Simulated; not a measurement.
# Ga2Pt2Mn4Ge2, a composed functional: a self-consistent calculation at fixed positions

Program: an electronic-structure code (development build), plane waves with its own PAW datasets. The cell is a stack of two films. It was generated, and needn't be a real material.

## Input

Lengths are in Å, energies in eV and positions fractional. Keys for the starting density, mixing and convergence are left out.

```yaml
crystal:
  lattice:
    - [5.348291, -0.041206, -0.01288]
    - [0.030493, -3.989215, 0.043884]
    - [-0.018269, -0.08411, 7.600874]
  atoms:
    - { symbol: Ga, position: [0.206911, 0.892629, 0.270766] }
    - { symbol: Ga, position: [0.725306, 0.361293, 0.428478] }
    - { symbol: Pt, position: [0.72813, 0.862246, 0.263022] }
    - { symbol: Pt, position: [0.220628, 0.360961, 0.438323] }
    - { symbol: Mn, position: [0.482667, 0.358312, 0.079244] }
    - { symbol: Mn, position: [0.980332, 0.342997, 0.088058] }
    - { symbol: Mn, position: [0.044536, 0.213384, 0.761389] }
    - { symbol: Mn, position: [0.557165, 0.219998, 0.771843] }
    - { symbol: Ge, position: [0.311431, 0.72301, 0.887111] }
    - { symbol: Ge, position: [0.802789, 0.702691, 0.619349] }
kpoints:
  mp_grid: { grid: [4, 5, 3], shift: [0.5, 0.5, 0.0] }
magnetization:
  spin_polarized: false
scf:
  occupations: { method: fermi_dirac }
  lower_state_search: "off"
hamiltonian:
  pseudopotentials: { kind: paw }
  xc: { exchange: r2scan, correlation: pbesol }
basis:
  ecutwfc: 500
```

## Result

- Free energy: -56931.8702 eV per cell, -5693.1870 eV per atom (its zero depends on the PAW datasets)
- Energy extrapolated to zero smearing: -56931.6677 eV per cell
- Valence electrons: 150
- k-points at the start of the run: 30
- Spin: not polarised

Electrons near each atom are the smooth valence density's integral over a sphere (radii in Å: Ga 1.40, Pt 1.40, Mn 1.40, Ge 1.40). The spheres may overlap, only waves up to 11 Å⁻¹ are summed, and the values aren't ionic charges.

| Atom | Electrons |
|---|---|
| Ga 1 | 12.47 |
| Ga 2 | 12.86 |
| Pt 3 | 17.26 |
| Pt 4 | 17.18 |
| Mn 5 | 14.58 |
| Mn 6 | 14.33 |
| Mn 7 | 14.47 |
| Mn 8 | 14.47 |
| Ge 9 | 13.14 |
| Ge 10 | 13.28 |

Long-wave Fourier components of the smooth valence density, as its integral over the cell times exp(-iG·r), in electrons:

| h k l | d, Å | Re | Im |
|---|---|---|---|
| 0 0 1 | 7.599 | -1.55 | -8.78 |
| 1 0 0 | 5.348 | 1.65 | 1.81 |
| 1 0 -1 | 4.384 | -10.1 | -10.3 |
| 1 0 1 | 4.363 | -6.42 | -13.6 |
| 0 1 0 | 3.988 | -12.8 | -22.8 |
| 0 0 2 | 3.800 | -15.9 | 6.26 |
| 0 1 1 | 3.564 | 9.16 | -5.39 |
| 0 1 -1 | 3.500 | -6.73 | -1.85 |
| 1 1 0 | 3.221 | -2.08 | -1.09 |
| 1 -1 0 | 3.174 | 5.10 | 1.95 |
| 1 0 -2 | 3.105 | -21.2 | 1.97 |
| 1 0 2 | 3.090 | 16.6 | -13.9 |
| 1 1 1 | 2.982 | 18.2 | 0.82 |
| 1 -1 -1 | 2.950 | -13.5 | 10.6 |

This state isn't known to be the ground state.
